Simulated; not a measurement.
# TiO2Ni, PBE0: a self-consistent calculation at fixed positions

Program: an electronic-structure code (development build), plane waves with its own PAW datasets. The cell is a known structure type with other elements put in, at an estimated volume. It was generated, and needn't be a real material.

## Input

Lengths are in Å, energies in eV and positions fractional. Keys for the starting density, mixing and convergence are left out.

```yaml
crystal:
  lattice:
    - [1.54282591, 2.67224848, 0.0]
    - [-1.54282591, 2.67224848, 0.0]
    - [-1.54282591, 0.89074646, 5.81845419]
  atoms:
    - { symbol: Ti, position: [0.5, 0.0, 0.5], spin: 1.0 }
    - { symbol: O, position: [0.104, 0.792, 0.312] }
    - { symbol: O, position: [0.896, 0.208, 0.688] }
    - { symbol: Ni, position: [0.0, 0.0, 0.0], spin: 2.0 }
kpoints:
  mp_grid: { grid: [7, 7, 3], shift: [0, 0, 0] }
magnetization:
  spin_polarized: true
scf:
  occupations: { method: fermi_dirac }
hamiltonian:
  pseudopotentials: { kind: paw }
  xc: pbe0
basis:
  ecutwfc: 420
```

## Result

- Free energy: -9475.1022 eV per cell, -2368.7755 eV per atom (its zero depends on the PAW datasets)
- Energy extrapolated to zero smearing: -9475.1022 eV per cell
- Valence electrons: 42
- k-points at the start of the run: 44
- Spin: collinear
- Total spin moment of the cell: about 2.0 μB

Electrons near each atom are the smooth valence density's integral over a sphere (radii in Å: Ti 1.40, O 0.95, Ni 1.38). The spheres may overlap, only waves up to 11 Å⁻¹ are summed, and the values aren't ionic charges. The spin moments are the program's own, from other spheres that don't overlap.

| Atom | Electrons | Spin moment, μB |
|---|---|---|
| Ti 1 | 11.21 | 0.73 |
| O 2 | 5.80 | 0.01 |
| O 3 | 5.80 | 0.01 |
| Ni 4 | 17.97 | 0.94 |

Long-wave Fourier components of the smooth valence density, as its integral over the cell times exp(-iG·r), in electrons:

| h k l | d, Å | Re | Im |
|---|---|---|---|
| 0 0 1 | 5.819 | 2.16 | 0.00 |
| 0 0 2 | 2.909 | 14.2 | 0.00 |
| 0 1 1 | 2.642 | 12.7 | 0.00 |
| 1 1 0 | 2.642 | 12.6 | 0.00 |
| 1 0 0 | 2.642 | 12.6 | 0.00 |
| 0 1 0 | 2.555 | 21.0 | 0.00 |
| 1 1 1 | 2.555 | 20.8 | 0.00 |
| 1 0 -1 | 2.555 | 20.8 | 0.00 |
| 0 1 2 | 2.279 | 11.1 | 0.00 |
| 1 1 -1 | 2.279 | 11.0 | 0.00 |
| 1 0 1 | 2.279 | 11.0 | 0.00 |
| 0 1 -1 | 2.122 | -0.62 | 0.00 |
| 1 1 2 | 2.122 | -0.71 | 0.00 |
| 1 0 -2 | 2.122 | -0.71 | 0.00 |

This state isn't known to be the ground state. A hybrid can settle in a wrong state on a partly filled d or f shell, so these values are doubtful.
